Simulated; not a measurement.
# Bi2Fe2Te, PBE: a self-consistent calculation at fixed positions

Program: an electronic-structure code (development build), plane waves with its own PAW datasets. The cell is a known structure type with other elements put in, at an estimated volume. It was generated, and needn't be a real material.

## Input

Lengths are in Å, energies in eV and positions fractional. Keys for the starting density, mixing and convergence are left out.

```yaml
crystal:
  lattice:
    - [3.943775, 0.0, 0.0]
    - [-1.971887, 3.415414, 0.0]
    - [-1.971887, 1.138471, 9.156883]
  atoms:
    - { symbol: Bi, position: [0.39806, 0.60194, 0.19418] }
    - { symbol: Bi, position: [0.60194, 0.39806, 0.80582] }
    - { symbol: Fe, position: [0.2116, 0.7884, 0.6348] }
    - { symbol: Fe, position: [0.7884, 0.2116, 0.3652] }
    - { symbol: Te, position: [0.0, 0.0, 0.0] }
kpoints:
  mp_grid: { grid: [5, 5, 2], shift: [0.5, 0.5, 0.5] }
magnetization:
  spin_polarized: false
scf:
  occupations: { method: fermi_dirac }
  lower_state_search: "off"
hamiltonian:
  pseudopotentials: { kind: paw }
  xc: pbe
basis:
  ecutwfc: 420
```

## Result

- Free energy: -40726.3532 eV per cell, -8145.2706 eV per atom (its zero depends on the PAW datasets)
- Energy extrapolated to zero smearing: -40726.0930 eV per cell
- Valence electrons: 78
- k-points at the start of the run: 15
- Spin: not polarised

Electrons near each atom are the smooth valence density's integral over a sphere (radii in Å: Bi 1.40, Fe 1.40, Te 1.40). The spheres may overlap, only waves up to 11 Å⁻¹ are summed, and the values aren't ionic charges.

| Atom | Electrons |
|---|---|
| Bi 1 | 12.98 |
| Bi 2 | 12.98 |
| Fe 3 | 15.15 |
| Fe 4 | 15.15 |
| Te 5 | 14.30 |

Long-wave Fourier components of the smooth valence density, as its integral over the cell times exp(-iG·r), in electrons:

| h k l | d, Å | Re | Im |
|---|---|---|---|
| 0 0 1 | 9.157 | 4.04 | 0.00 |
| 0 0 2 | 4.578 | -8.00 | 0.00 |
| 0 1 0 | 3.389 | 1.89 | 0.00 |
| 1 0 0 | 3.389 | 1.89 | 0.00 |
| 1 -1 -1 | 3.389 | 1.90 | 0.00 |
| 0 1 1 | 3.314 | -6.19 | 0.00 |
| 1 -1 0 | 3.314 | -6.20 | 0.00 |
| 1 0 -1 | 3.314 | -6.19 | 0.00 |
| 0 1 -1 | 3.058 | 9.32 | 0.00 |
| 1 0 1 | 3.058 | 9.32 | 0.00 |
| 1 -1 -2 | 3.058 | 9.32 | 0.00 |
| 0 0 3 | 3.052 | 14.7 | 0.00 |
| 0 1 2 | 2.901 | 45.1 | 0.00 |
| 1 -1 1 | 2.901 | 45.1 | 0.00 |

This state isn't known to be the ground state.
